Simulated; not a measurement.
# Sn15Ir4Lu4, a composed functional: a self-consistent calculation at fixed positions

Program: an electronic-structure code (development build), plane waves with its own PAW datasets. The cell is a crystal's, with a point defect. It was generated, and needn't be a real material.

## Input

Lengths are in Å, energies in eV and positions fractional. Keys for the starting density, mixing and convergence are left out.

```yaml
crystal:
  lattice:
    - [-3.596689, 3.447883, 5.783302]
    - [6.995219, -0.070178, -0.07592]
    - [3.456332, 10.301634, -5.84164]
  atoms:
    - { symbol: Sn, position: [0.219198, 0.536, 0.481539] }
    - { symbol: Sn, position: [0.680777, 0.500738, 0.989959] }
    - { symbol: Sn, position: [0.107226, 0.998194, 0.405938] }
    - { symbol: Sn, position: [0.628911, 0.046017, 0.879462] }
    - { symbol: Sn, position: [0.407347, 0.221937, 0.644889] }
    - { symbol: Sn, position: [0.856484, 0.188718, 0.163359] }
    - { symbol: Sn, position: [0.482001, 0.678102, 0.768611] }
    - { symbol: Sn, position: [0.975884, 0.710655, 0.235351] }
    - { symbol: Sn, position: [0.029249, 0.255409, 0.759965] }
    - { symbol: Sn, position: [0.510879, 0.301697, 0.260575] }
    - { symbol: Sn, position: [0.114125, 0.772734, 0.864513] }
    - { symbol: Sn, position: [0.657255, 0.807494, 0.36285] }
    - { symbol: Sn, position: [0.381049, 0.959512, 0.095562] }
    - { symbol: Sn, position: [0.303364, 0.482372, 0.992592] }
    - { symbol: Sn, position: [0.810903, 0.514336, 0.522092] }
    - { symbol: Ir, position: [0.399466, 0.272112, 0.882318], spin: 1.0 }
    - { symbol: Ir, position: [0.862543, 0.24241, 0.367455], spin: 1.0 }
    - { symbol: Ir, position: [0.11934, 0.768487, 0.623056], spin: 1.0 }
    - { symbol: Ir, position: [0.648597, 0.795287, 0.112473], spin: 1.0 }
    - { symbol: Lu, position: [0.991673, 0.955879, 0.987941] }
    - { symbol: Lu, position: [0.479701, 0.0266, 0.482061] }
    - { symbol: Lu, position: [0.219025, 0.457773, 0.264594] }
    - { symbol: Lu, position: [0.747821, 0.514606, 0.74336] }
kpoints:
  mp_grid: { grid: [3, 3, 2], shift: [0.0, 0.0, 0.5] }
magnetization:
  spin_polarized: true
scf:
  occupations: { method: fermi_dirac, width: 0.0202 }
hamiltonian:
  pseudopotentials: { kind: paw }
  xc: { exchange: pbe, correlation: pbe }
basis:
  ecutwfc: 420
```

## Result

- Free energy: -197034.6388 eV per cell, -8566.7234 eV per atom (its zero depends on the PAW datasets)
- Energy extrapolated to zero smearing: -197034.6286 eV per cell
- Valence electrons: 378
- k-points at the start of the run: 9
- Spin: collinear, with every site's spin moment under 0.01 μB

Electrons near each atom are the smooth valence density's integral over a sphere (radii in Å: Sn 1.40, Ir 1.40, Lu 1.40). The spheres may overlap, only waves up to 11 Å⁻¹ are summed, and the values aren't ionic charges.

| Atom | Electrons |
|---|---|
| Sn 1 | 12.24 |
| Sn 2 | 12.49 |
| Sn 3 | 12.38 |
| Sn 4 | 12.30 |
| Sn 5 | 12.29 |
| Sn 6 | 12.37 |
| Sn 7 | 12.38 |
| Sn 8 | 12.24 |
| Sn 9 | 12.17 |
| Sn 10 | 12.27 |
| Sn 11 | 12.29 |
| Sn 12 | 12.30 |
| Sn 13 | 12.27 |
| Sn 14 | 12.35 |
| Sn 15 | 12.38 |
| Ir 16 | 16.20 |
| Ir 17 | 16.00 |
| Ir 18 | 15.91 |
| Ir 19 | 15.92 |
| Lu 20 | 23.09 |
| Lu 21 | 23.01 |
| Lu 22 | 23.08 |
| Lu 23 | 23.14 |

Long-wave Fourier components of the smooth valence density, as its integral over the cell times exp(-iG·r), in electrons:

| h k l | d, Å | Re | Im |
|---|---|---|---|
| 0 0 1 | 11.851 | 10.1 | -6.12 |
| 1 0 0 | 6.678 | -6.48 | -0.92 |
| 1 -1 0 | 6.088 | 1.38 | -21.2 |
| 1 -1 -1 | 6.037 | -1.65 | 5.92 |
| 0 1 1 | 5.936 | 2.89 | -5.98 |
| 0 0 2 | 5.925 | -0.28 | 29.5 |
| 0 1 0 | 5.920 | -7.93 | -0.51 |
| 1 0 1 | 5.880 | -1.63 | -0.35 |
| 1 0 -1 | 5.759 | -0.32 | 20.8 |
| 1 -1 1 | 4.953 | 97.9 | 14.2 |
| 1 -1 -2 | 4.872 | 12.9 | -26.1 |
| 0 1 2 | 4.853 | 77.8 | 23.7 |
| 0 1 -1 | 4.826 | 13.5 | 22.2 |
| 1 0 2 | 4.487 | -6.84 | -8.43 |

This state isn't known to be the ground state.
